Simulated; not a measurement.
# I4Li2Nb2, HSE06: a self-consistent calculation at fixed positions

Program: an electronic-structure code (development build), plane waves with its own PAW datasets. The cell is a known structure type with other elements put in, at an estimated volume. It was generated, and needn't be a real material.

## Input

Lengths are in Å, energies in eV and positions fractional. Keys for the starting density, mixing and convergence are left out.

```yaml
crystal:
  lattice:
    - [1.987034, 3.441643, 0.0]
    - [-1.987034, 3.441643, 0.0]
    - [0.0, 0.0, 15.390418]
  atoms:
    - { symbol: I, position: [0.3333, 0.3334, 0.128] }
    - { symbol: I, position: [0.6666, 0.6667, 0.628] }
    - { symbol: I, position: [0.3333, 0.3334, 0.372] }
    - { symbol: I, position: [0.6667, 0.6667, 0.872] }
    - { symbol: Li, position: [0.0, 0.0, 0.0] }
    - { symbol: Li, position: [0.0, 0.0, 0.5] }
    - { symbol: Nb, position: [0.0, 0.0, 0.25] }
    - { symbol: Nb, position: [0.0, 0.0, 0.75] }
kpoints:
  mp_grid: { grid: [3, 3, 1], shift: [0, 0, 0] }
magnetization:
  spin_polarized: false
scf:
  occupations: { method: gaussian, width: 0.034 }
hamiltonian:
  pseudopotentials: { kind: paw }
  xc: hse06
basis:
  ecutwfc: 420
```

## Result

The hybrid ran on the mesh above. Its free energy and density were then corrected to a 5×5×2 mesh, by adding the change that a PBE run showed between the two meshes.

- Free energy: -39587.9111 eV per cell, -4948.4889 eV per atom (its zero depends on the PAW datasets)
- Valence electrons: 100
- k-points at the start of the run: 4
- Spin: not polarised

Electrons near each atom are the smooth valence density's integral over a sphere (radii in Å: I 1.40, Li 1.40, Nb 1.40). The spheres may overlap, only waves up to 11 Å⁻¹ are summed, and the values aren't ionic charges.

| Atom | Electrons |
|---|---|
| I 1 | 15.18 |
| I 2 | 15.18 |
| I 3 | 15.18 |
| I 4 | 15.18 |
| Li 5 | 2.42 |
| Li 6 | 2.42 |
| Nb 7 | 11.13 |
| Nb 8 | 11.13 |

Long-wave Fourier components of the smooth valence density, as its integral over the cell times exp(-iG·r), in electrons:

| h k l | d, Å | Re | Im |
|---|---|---|---|
| 0 0 2 | 7.695 | -20.3 | 0.00 |
| 0 0 4 | 3.848 | -27.2 | 0.00 |
| 0 1 0 | 3.442 | -3.20 | 0.01 |
| 1 0 0 | 3.442 | -3.20 | 0.00 |
| 1 1 0 | 3.442 | -3.20 | 0.00 |
| 0 1 1 | 3.359 | -27.4 | 0.01 |
| 0 1 -1 | 3.359 | 27.4 | -0.01 |
| 1 0 1 | 3.359 | -27.4 | 0.00 |
| 1 0 -1 | 3.359 | 27.5 | 0.01 |
| 1 1 1 | 3.359 | 27.4 | 0.00 |
| 1 1 -1 | 3.359 | -27.5 | 0.01 |
| 0 1 2 | 3.142 | -9.75 | 0.00 |
| 0 1 -2 | 3.142 | -9.75 | 0.00 |
| 1 0 2 | 3.142 | -9.71 | 0.01 |

This state isn't known to be the ground state.
